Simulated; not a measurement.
# Cu2Cr4O8, PBE: a self-consistent calculation at fixed positions

Program: an electronic-structure code (development build), plane waves with its own PAW datasets. The cell matches entry 2006190 of the Crystallography Open Database, at 1.038 times its volume per atom.

## Input

Lengths are in Å, energies in eV and positions fractional. Keys for the starting density, mixing and convergence are left out.

```yaml
crystal:
  lattice:
    - [-3.054495, 3.054495, 3.942734]
    - [3.054495, -3.054495, 3.942734]
    - [3.054495, 3.054495, -3.942734]
  atoms:
    - { symbol: Cu, position: [0.125, 0.875, 0.25] }
    - { symbol: Cu, position: [0.875, 0.125, 0.75] }
    - { symbol: Cr, position: [0.0, 0.5, 0.5] }
    - { symbol: Cr, position: [0.5, 0.5, 0.5] }
    - { symbol: Cr, position: [0.5, 0.5, 0.0] }
    - { symbol: Cr, position: [0.5, 0.0, 0.0] }
    - { symbol: O, position: [0.7152, 0.248, 0.4672] }
    - { symbol: O, position: [0.248, 0.2808, 0.5328] }
    - { symbol: O, position: [0.2808, 0.248, 0.0328] }
    - { symbol: O, position: [0.248, 0.7152, 0.9672] }
    - { symbol: O, position: [0.2848, 0.752, 0.5328] }
    - { symbol: O, position: [0.752, 0.2848, 0.0328] }
    - { symbol: O, position: [0.7192, 0.752, 0.9672] }
    - { symbol: O, position: [0.752, 0.7192, 0.4672] }
kpoints:
  mp_grid: { grid: [4, 4, 4], shift: [0.0, 0.0, 0.0] }
magnetization:
  spin_polarized: false
scf:
  occupations: { method: fermi_dirac }
  lower_state_search: "off"
hamiltonian:
  pseudopotentials: { kind: paw }
  xc: pbe
basis:
  ecutwfc: 420
```

## Result

- Free energy: -31299.6181 eV per cell, -2235.6870 eV per atom (its zero depends on the PAW datasets)
- Energy extrapolated to zero smearing: -31299.2623 eV per cell
- Valence electrons: 142
- k-points at the start of the run: 13
- Spin: not polarised

Electrons near each atom are the smooth valence density's integral over a sphere (radii in Å: Cu 1.40, Cr 1.40, O 0.95). The spheres may overlap, only waves up to 11 Å⁻¹ are summed, and the values aren't ionic charges.

| Atom | Electrons |
|---|---|
| Cu 1 | 18.86 |
| Cu 2 | 18.86 |
| Cr 3 | 13.97 |
| Cr 4 | 13.97 |
| Cr 5 | 13.97 |
| Cr 6 | 13.97 |
| O 7 | 5.69 |
| O 8 | 5.69 |
| O 9 | 5.69 |
| O 10 | 5.69 |
| O 11 | 5.69 |
| O 12 | 5.69 |
| O 13 | 5.69 |
| O 14 | 5.69 |

Long-wave Fourier components of the smooth valence density, as its integral over the cell times exp(-iG·r), in electrons:

| h k l | d, Å | Re | Im |
|---|---|---|---|
| 1 0 -1 | 4.829 | -3.48 | 0.00 |
| 0 1 0 | 4.829 | -3.48 | 0.00 |
| 0 1 -1 | 4.829 | 3.48 | 0.00 |
| 1 0 0 | 4.829 | -3.48 | 0.00 |
| 1 -1 1 | 3.054 | -30.7 | 0.00 |
| 1 -1 -1 | 3.054 | 30.7 | 0.00 |
| 0 2 -1 | 2.912 | -28.4 | 0.00 |
| 1 1 -2 | 2.912 | -28.4 | 0.00 |
| 2 0 -1 | 2.912 | 28.4 | 0.00 |
| 1 1 0 | 2.912 | 28.4 | 0.00 |
| 0 1 1 | 2.582 | 32.3 | 0.00 |
| 0 1 -2 | 2.582 | -32.3 | 0.00 |
| 1 0 1 | 2.582 | -32.3 | 0.00 |
| 1 0 -2 | 2.582 | -32.3 | 0.00 |

This state isn't known to be the ground state.
